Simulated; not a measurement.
# Ge8Ni4Tb4, PBE: a self-consistent calculation at fixed positions

Program: an electronic-structure code (development build), plane waves with its own PAW datasets. The cell is a slab in vacuum. It was generated, and needn't be a real material.

## Input

Lengths are in Å, energies in eV and positions fractional. Keys for the starting density, mixing and convergence are left out.

```yaml
crystal:
  lattice:
    - [4.058402, 0.0, 0.0]
    - [1.781079, 8.203924, 0.0]
    - [0.0, 0.0, 15.203722]
  atoms:
    - { symbol: Ge, position: [0.436846, 0.100576, 0.066573] }
    - { symbol: Ge, position: [0.368696, 0.089108, 0.33098] }
    - { symbol: Ge, position: [0.533951, 0.916886, 0.209224] }
    - { symbol: Ge, position: [0.521435, 0.908499, 0.453437] }
    - { symbol: Ge, position: [0.696424, 0.489342, 0.07094] }
    - { symbol: Ge, position: [0.694443, 0.524493, 0.32215] }
    - { symbol: Ge, position: [0.246994, 0.507104, 0.19251] }
    - { symbol: Ge, position: [0.218587, 0.5037, 0.445972] }
    - { symbol: Ni, position: [0.315468, 0.371179, 0.05907] }
    - { symbol: Ni, position: [0.297181, 0.388398, 0.330448] }
    - { symbol: Ni, position: [0.676506, 0.603155, 0.195975] }
    - { symbol: Ni, position: [0.657647, 0.631239, 0.450557] }
    - { symbol: Tb, position: [0.087762, 0.781705, 0.061491] }
    - { symbol: Tb, position: [0.060205, 0.805904, 0.336456] }
    - { symbol: Tb, position: [0.95763, 0.229116, 0.188522] }
    - { symbol: Tb, position: [0.871137, 0.212525, 0.458055] }
kpoints:
  mp_grid: { grid: [5, 3, 1], shift: [0.5, 0.5, 0.0] }
magnetization:
  spin_polarized: false
scf:
  occupations: { method: fermi_dirac }
  lower_state_search: "off"
hamiltonian:
  pseudopotentials: { kind: paw }
  xc: pbe
basis:
  ecutwfc: 420
```

## Result

- Free energy: -97474.9487 eV per cell, -6092.1843 eV per atom (its zero depends on the PAW datasets)
- Energy extrapolated to zero smearing: -97473.2613 eV per cell
- Valence electrons: 260
- k-points at the start of the run: 8
- Spin: not polarised

Electrons near each atom are the smooth valence density's integral over a sphere (radii in Å: Ge 1.40, Ni 1.38, Tb 1.40). The spheres may overlap, only waves up to 11 Å⁻¹ are summed, and the values aren't ionic charges.

| Atom | Electrons |
|---|---|
| Ge 1 | 13.00 |
| Ge 2 | 13.30 |
| Ge 3 | 13.13 |
| Ge 4 | 13.13 |
| Ge 5 | 13.72 |
| Ge 6 | 13.92 |
| Ge 7 | 13.73 |
| Ge 8 | 13.62 |
| Ni 9 | 18.19 |
| Ni 10 | 18.48 |
| Ni 11 | 18.78 |
| Ni 12 | 18.08 |
| Tb 13 | 16.83 |
| Tb 14 | 17.00 |
| Tb 15 | 17.01 |
| Tb 16 | 16.87 |

Long-wave Fourier components of the smooth valence density, as the integral over the cell of the density times exp(-iG·r), in electrons:

| h k l | d, Å | Re | Im |
|---|---|---|---|
| 0 0 1 | 15.204 | -11.9 | -160 |
| 0 1 0 | 8.204 | -42.9 | -0.33 |
| 0 0 2 | 7.602 | 12.9 | 3.95 |
| 0 1 1 | 7.220 | -2.24 | 19.6 |
| 0 1 -1 | 7.220 | -3.52 | -36.8 |
| 0 1 2 | 5.576 | -6.96 | 2.24 |
| 0 1 -2 | 5.576 | 8.40 | -6.25 |
| 0 0 3 | 5.068 | -6.30 | -63.7 |
| 0 1 3 | 4.312 | 1.79 | 8.10 |
| 0 1 -3 | 4.312 | 6.61 | -13.6 |
| 0 2 0 | 4.102 | 17.8 | 0.70 |
| 1 0 0 | 3.966 | -22.6 | -10.6 |
| 0 2 1 | 3.960 | -1.69 | -4.07 |
| 0 2 -1 | 3.960 | -3.02 | 28.4 |

This state isn't known to be the ground state. Spin polarisation was switched off, and a magnetic state may lie much lower.
